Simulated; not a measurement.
# Y3Ga3Mg3, r2SCAN: a self-consistent calculation at fixed positions

Program: an electronic-structure code (development build), plane waves with its own PAW datasets. The cell is strained, with displaced atoms. It was generated, and needn't be a real material.

## Input

Lengths are in Å, energies in eV and positions fractional. Keys for the starting density, mixing and convergence are left out.

```yaml
crystal:
  lattice:
    - [3.628591, 6.307507, -0.021775]
    - [-3.637764, 6.312804, 0.000901]
    - [-0.01379, -0.007329, 4.436656]
  atoms:
    - { symbol: "Y", position: [0.578202, 0.382663, 0.485736] }
    - { symbol: "Y", position: [0.419494, 0.981948, 0.45961] }
    - { symbol: "Y", position: [0.015213, 0.566529, 0.594987] }
    - { symbol: Ga, position: [0.335765, 0.334525, 0.027971] }
    - { symbol: Ga, position: [0.669367, 0.66913, 0.908277] }
    - { symbol: Ga, position: [0.019017, 0.048287, 0.437343] }
    - { symbol: Mg, position: [0.277751, 0.717264, 0.969807] }
    - { symbol: Mg, position: [0.757587, 0.018412, 0.012709] }
    - { symbol: Mg, position: [0.002328, 0.253726, 0.964429] }
kpoints:
  mp_grid: { grid: [3, 3, 4], shift: [0.5, 0.0, 0.5] }
magnetization:
  spin_polarized: false
scf:
  occupations: { method: methfessel_paxton, width: 0.2929 }
  lower_state_search: "off"
hamiltonian:
  pseudopotentials: { kind: paw }
  xc: r2scan
basis:
  ecutwfc: 500
```

## Result

- Free energy: -28732.3563 eV per cell, -3192.4840 eV per atom (its zero depends on the PAW datasets)
- Energy extrapolated to zero smearing: -28732.3628 eV per cell
- Valence electrons: 102
- k-points at the start of the run: 18
- Spin: not polarised

Electrons near each atom are the smooth valence density's integral over a sphere (radii in Å: Y 1.40, Ga 1.40, Mg 1.40). The spheres may overlap, only waves up to 11 Å⁻¹ are summed, and the values aren't ionic charges.

| Atom | Electrons |
|---|---|
| Y 1 | 8.86 |
| Y 2 | 8.84 |
| Y 3 | 8.89 |
| Ga 4 | 12.29 |
| Ga 5 | 12.22 |
| Ga 6 | 12.20 |
| Mg 7 | 9.03 |
| Mg 8 | 8.97 |
| Mg 9 | 9.10 |

Long-wave Fourier components of the smooth valence density, as the integral over the cell of the density times exp(-iG·r), in electrons:

| h k l | d, Å | Re | Im |
|---|---|---|---|
| 1 1 0 | 6.310 | 2.53 | -3.01 |
| 0 1 0 | 6.301 | 0.47 | -6.04 |
| 1 0 0 | 6.293 | 0.94 | -2.20 |
| 0 0 1 | 4.437 | 13.5 | 4.27 |
| 1 2 0 | 3.643 | 16.1 | -6.83 |
| 2 1 0 | 3.638 | 11.2 | -8.92 |
| 1 0 -1 | 3.638 | -1.24 | -0.70 |
| 1 1 -1 | 3.635 | -10.2 | 11.8 |
| 0 1 1 | 3.634 | -17.8 | -8.89 |
| 1 -1 0 | 3.633 | 12.7 | 9.59 |
| 1 1 1 | 3.624 | -1.37 | -1.60 |
| 0 1 -1 | 3.621 | 0.13 | 12.9 |
| 1 0 1 | 3.614 | -11.0 | 1.87 |
| 2 2 0 | 3.155 | -0.43 | -0.11 |

This state isn't known to be the ground state.
